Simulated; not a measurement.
# Ba3Bi3Na3, PBE: a self-consistent calculation at fixed positions

Program: an electronic-structure code (development build), plane waves with its own PAW datasets. The cell is strained, with displaced atoms. It was generated, and needn't be a real material.

## Input

Lengths are in Å, energies in eV and positions fractional. Keys for the starting density, mixing and convergence are left out.

```yaml
crystal:
  lattice:
    - [4.245557, 7.484937, -0.066884]
    - [-4.277676, 7.503481, -0.006257]
    - [-0.035927, -0.025024, 5.112639]
  atoms:
    - { symbol: Ba, position: [0.419155, 0.582814, 0.02486] }
    - { symbol: Ba, position: [0.592386, 0.984225, 0.982396] }
    - { symbol: Ba, position: [0.018618, 0.40313, 0.997406] }
    - { symbol: Bi, position: [0.003557, 0.999726, 0.000448] }
    - { symbol: Na, position: [0.251426, 0.000943, 0.499392] }
    - { symbol: Na, position: [0.981955, 0.746258, 0.457797] }
    - { symbol: Na, position: [0.751979, 0.273427, 0.525607] }
    - { symbol: Bi, position: [0.648037, 0.687573, 0.531499] }
    - { symbol: Bi, position: [0.355806, 0.310618, 0.477232] }
kpoints:
  mp_grid: { grid: [3, 3, 4], shift: [0.5, 0.5, 0.0] }
magnetization:
  spin_polarized: false
scf:
  occupations: { method: gaussian, width: 0.0292 }
  lower_state_search: "off"
hamiltonian:
  pseudopotentials: { kind: paw }
  xc: pbe
basis:
  ecutwfc: 420
```

## Result

- Free energy: -59504.1811 eV per cell, -6611.5757 eV per atom (its zero depends on the PAW datasets)
- Energy extrapolated to zero smearing: -59504.1811 eV per cell
- Valence electrons: 102
- k-points at the start of the run: 19
- Spin: not polarised

Electrons near each atom are the smooth valence density's integral over a sphere (radii in Å: Ba 1.40, Bi 1.40, Na 1.40). The spheres may overlap, only waves up to 11 Å⁻¹ are summed, and the values aren't ionic charges.

| Atom | Electrons |
|---|---|
| Ba 1 | 7.36 |
| Ba 2 | 7.38 |
| Ba 3 | 7.35 |
| Bi 4 | 12.93 |
| Na 5 | 8.30 |
| Na 6 | 8.27 |
| Na 7 | 8.28 |
| Bi 8 | 13.00 |
| Bi 9 | 12.97 |

Long-wave Fourier components of the smooth valence density, as the integral over the cell of the density times exp(-iG·r), in electrons:

| h k l | d, Å | Re | Im |
|---|---|---|---|
| 1 1 0 | 7.494 | 0.59 | -1.77 |
| 0 1 0 | 7.423 | 4.69 | 0.19 |
| 1 0 0 | 7.394 | -0.37 | 0.40 |
| 0 0 1 | 5.112 | -15.4 | -0.40 |
| 1 2 0 | 4.318 | 15.2 | -6.14 |
| 2 1 0 | 4.302 | 17.1 | 4.37 |
| 1 -1 0 | 4.261 | 19.3 | -4.67 |
| 1 1 -1 | 4.242 | 6.06 | 1.38 |
| 1 0 -1 | 4.239 | 17.2 | 0.63 |
| 0 1 1 | 4.225 | 8.90 | 1.22 |
| 1 1 1 | 4.204 | 16.0 | 0.63 |
| 0 1 -1 | 4.196 | 8.53 | -0.46 |
| 1 0 1 | 4.172 | 7.77 | -3.24 |
| 2 2 0 | 3.747 | 3.12 | -4.35 |

This state isn't known to be the ground state.
